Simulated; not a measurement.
# TaCuN2, r2SCAN50: a self-consistent calculation at fixed positions

Program: an electronic-structure code (development build), plane waves with its own PAW datasets. The cell matches entry 4030363 of the Crystallography Open Database, at 0.973 times its volume per atom.

## Input

Lengths are in Å, energies in eV and positions fractional. Keys for the starting density, mixing and convergence are left out.

```yaml
crystal:
  lattice:
    - [3.107058, 0.0, 0.0]
    - [-1.553529, 2.690795, 0.0]
    - [0.0, -1.79386, 5.759025]
  atoms:
    - { symbol: Ta, position: [0.5, 0.0, 0.5], spin: 0.0 }
    - { symbol: Cu, position: [0.0, 0.0, 0.0], spin: 1.0 }
    - { symbol: "N", position: [0.119, 0.238, 0.357], spin: 0.0 }
    - { symbol: "N", position: [0.881, 0.762, 0.643], spin: 0.0 }
kpoints:
  mp_grid: { grid: [4, 4, 2], shift: [0, 0, 0] }
magnetization:
  spin_polarized: true
scf:
  occupations: { method: gaussian, width: 0.0114 }
hamiltonian:
  pseudopotentials: { kind: paw }
  xc: r2scan50
basis:
  ecutwfc: 500
```

## Result

The hybrid ran on the mesh above. Its free energy and density were then corrected to a 7×7×3 mesh, by adding the change that an r2SCAN run showed between the two meshes.

- Free energy: -17332.8953 eV per cell, -4333.2238 eV per atom (its zero depends on the PAW datasets)
- Valence electrons: 42
- k-points at the start of the run: 14
- Spin: collinear, with every site's spin moment under 0.01 μB

Electrons near each atom are the smooth valence density's integral over a sphere (radii in Å: Ta 1.40, Cu 1.40, N 1.02). The spheres may overlap, only waves up to 11 Å⁻¹ are summed, and the values aren't ionic charges.

| Atom | Electrons |
|---|---|
| Ta 1 | 12.25 |
| Cu 2 | 18.50 |
| N 3 | 5.35 |
| N 4 | 5.35 |

Long-wave Fourier components of the smooth valence density, as its integral over the cell times exp(-iG·r), in electrons:

| h k l | d, Å | Re | Im |
|---|---|---|---|
| 0 0 1 | 5.759 | 1.37 | 0.00 |
| 0 0 2 | 2.880 | 19.0 | 0.00 |
| 0 1 -1 | 2.659 | 13.1 | 0.00 |
| 1 0 0 | 2.659 | 13.1 | 0.00 |
| 1 -1 0 | 2.659 | 13.1 | 0.00 |
| 0 1 0 | 2.569 | 19.3 | 0.00 |
| 1 0 -1 | 2.569 | 19.3 | 0.00 |
| 1 -1 1 | 2.569 | 19.3 | 0.00 |
| 0 1 -2 | 2.284 | 11.8 | 0.00 |
| 1 0 1 | 2.284 | 11.9 | 0.00 |
| 1 -1 -1 | 2.284 | 11.9 | 0.00 |
| 0 1 1 | 2.123 | 4.24 | 0.00 |
| 1 0 -2 | 2.123 | 4.24 | 0.00 |
| 1 -1 2 | 2.123 | 4.24 | 0.00 |

This state isn't known to be the ground state.
